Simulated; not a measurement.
# Sb2Na2Ti2O, PBE: a self-consistent calculation at fixed positions

Program: an electronic-structure code (development build), plane waves with its own PAW datasets. The cell is strained, with displaced atoms. It was generated, and needn't be a real material.

## Input

Lengths are in Å, energies in eV and positions fractional. Keys for the starting density, mixing and convergence are left out.

```yaml
crystal:
  lattice:
    - [0.060469, 4.226811, -0.026565]
    - [4.067309, 0.060469, -0.014627]
    - [2.093051, 2.196603, -8.166225]
  atoms:
    - { symbol: Sb, position: [0.128219, 0.105605, 0.740935], spin: 0.0 }
    - { symbol: Sb, position: [0.862779, 0.918635, 0.225844], spin: 0.0 }
    - { symbol: Na, position: [0.329732, 0.300612, 0.353769], spin: 0.0 }
    - { symbol: Na, position: [0.631946, 0.691677, 0.621579], spin: 0.0 }
    - { symbol: Ti, position: [0.500502, 0.014224, 0.984821], spin: 1.0 }
    - { symbol: Ti, position: [0.992617, 0.518533, 0.982186], spin: -1.0 }
    - { symbol: O, position: [0.44447, 0.458974, 0.031801], spin: 0.0 }
kpoints:
  mp_grid: { grid: [5, 5, 3], shift: [0.0, 0.0, 0.0] }
magnetization:
  spin_polarized: true
scf:
  occupations: { method: fermi_dirac, width: 0.0208 }
hamiltonian:
  pseudopotentials: { kind: paw }
  xc: pbe
basis:
  ecutwfc: 420
```

## Result

- Free energy: -21512.9329 eV per cell, -3073.2761 eV per atom (its zero depends on the PAW datasets)
- Energy extrapolated to zero smearing: -21512.9305 eV per cell
- Valence electrons: 78
- k-points at the start of the run: 38
- Spin: collinear
- Total spin moment of the cell: about -0.4 μB

Electrons near each atom are the smooth valence density's integral over a sphere (radii in Å: Sb 1.40, Na 1.40, Ti 1.40, O 0.95). The spheres may overlap, only waves up to 11 Å⁻¹ are summed, and the values aren't ionic charges. The spin moments are the program's own, from other spheres that don't overlap.

| Atom | Electrons | Spin moment, μB |
|---|---|---|
| Sb 1 | 13.31 | 0.00 |
| Sb 2 | 13.30 | 0.00 |
| Na 3 | 8.33 | 0.00 |
| Na 4 | 8.34 | 0.00 |
| Ti 5 | 11.12 | -0.07 |
| Ti 6 | 11.04 | -0.14 |
| O 7 | 5.70 | 0.00 |

Long-wave Fourier components of the smooth valence density, as its integral over the cell times exp(-iG·r), in electrons:

| h k l | d, Å | Re | Im |
|---|---|---|---|
| 0 0 1 | 8.145 | 17.7 | 0.37 |
| 1 0 1 | 4.103 | 8.74 | 1.49 |
| 1 0 0 | 4.077 | 1.53 | -1.93 |
| 0 0 2 | 4.072 | -1.12 | -3.15 |
| 0 1 1 | 3.951 | 0.89 | -0.54 |
| 0 1 0 | 3.938 | 8.29 | -2.55 |
| 1 0 2 | 3.355 | -4.50 | 1.48 |
| 1 0 -1 | 3.314 | -3.86 | -0.59 |
| 0 1 2 | 3.265 | -6.11 | 1.06 |
| 0 1 -1 | 3.244 | -0.98 | -0.67 |
| 1 1 1 | 2.973 | 20.0 | 5.35 |
| 1 -1 0 | 2.888 | 19.5 | 1.60 |
| 1 1 2 | 2.806 | -19.7 | -3.83 |
| 1 1 0 | 2.781 | -15.0 | 2.38 |

This state isn't known to be the ground state.
